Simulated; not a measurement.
# RhDy3N, r2SCAN: a self-consistent calculation at fixed positions

Program: an electronic-structure code (development build), plane waves with its own PAW datasets. The cell is a known structure type with other elements put in, at an estimated volume. It was generated, and needn't be a real material.

## Input

Lengths are in Å, energies in eV and positions fractional. Keys for the starting density, mixing and convergence are left out.

```yaml
crystal:
  lattice:
    - [4.66568844, 0.0, 0.0]
    - [0.0, 4.66568844, 0.0]
    - [0.0, 0.0, 4.66568844]
  atoms:
    - { symbol: Rh, position: [0.0, 0.0, 0.0], spin: 1.0 }
    - { symbol: Dy, position: [0.0, 0.5, 0.5], spin: 5.0 }
    - { symbol: Dy, position: [0.5, 0.0, 0.5], spin: 5.0 }
    - { symbol: Dy, position: [0.5, 0.5, 0.0], spin: 5.0 }
    - { symbol: "N", position: [0.5, 0.5, 0.5] }
kpoints:
  mp_grid: { grid: [4, 4, 4], shift: [0.0, 0.0, 0.0] }
magnetization:
  spin_polarized: true
scf:
  occupations: { method: cold, width: 0.0369 }
hamiltonian:
  pseudopotentials: { kind: paw }
  xc: r2scan
basis:
  ecutwfc: 500
```

## Result

- Free energy: -38659.1777 eV per cell, -7731.8355 eV per atom (its zero depends on the PAW datasets)
- Energy extrapolated to zero smearing: -38659.1768 eV per cell
- Valence electrons: 82
- k-points at the start of the run: 36 (the crystal's symmetry wasn't imposed)
- Spin: collinear
- Total spin moment of the cell: about 15.8 μB

Electrons near each atom are the smooth valence density's integral over a sphere (radii in Å: Rh 1.40, Dy 1.40, N 1.02). The spheres may overlap, only waves up to 11 Å⁻¹ are summed, and the values aren't ionic charges. The spin moments are the program's own, from other spheres that don't overlap.

| Atom | Electrons | Spin moment, μB |
|---|---|---|
| Rh 1 | 16.03 | -0.07 |
| Dy 2 | 17.89 | 4.88 |
| Dy 3 | 17.89 | 4.88 |
| Dy 4 | 17.88 | 4.90 |
| N 5 | 5.05 | -0.01 |

Long-wave Fourier components of the smooth valence density, as its integral over the cell times exp(-iG·r), in electrons:

| h k l | d, Å | Re | Im |
|---|---|---|---|
| 0 0 1 | 4.666 | -6.30 | 0.00 |
| 0 1 0 | 4.666 | -6.29 | 0.00 |
| 1 0 0 | 4.666 | -6.28 | 0.00 |
| 0 1 1 | 3.299 | 1.98 | 0.00 |
| 0 1 -1 | 3.299 | 1.98 | 0.00 |
| 1 0 1 | 3.299 | 1.99 | 0.00 |
| 1 0 -1 | 3.299 | 1.99 | 0.00 |
| 1 1 0 | 3.299 | 1.99 | 0.00 |
| 1 -1 0 | 3.299 | 1.99 | 0.00 |
| 1 1 1 | 2.694 | 41.1 | 0.00 |
| 1 1 -1 | 2.694 | 41.1 | 0.00 |
| 1 -1 1 | 2.694 | 41.1 | 0.00 |
| 1 -1 -1 | 2.694 | 41.1 | 0.00 |
| 0 0 2 | 2.333 | 41.5 | 0.00 |

This state isn't known to be the ground state. An open f shell has many self-consistent states, and a run often ends in a higher one.
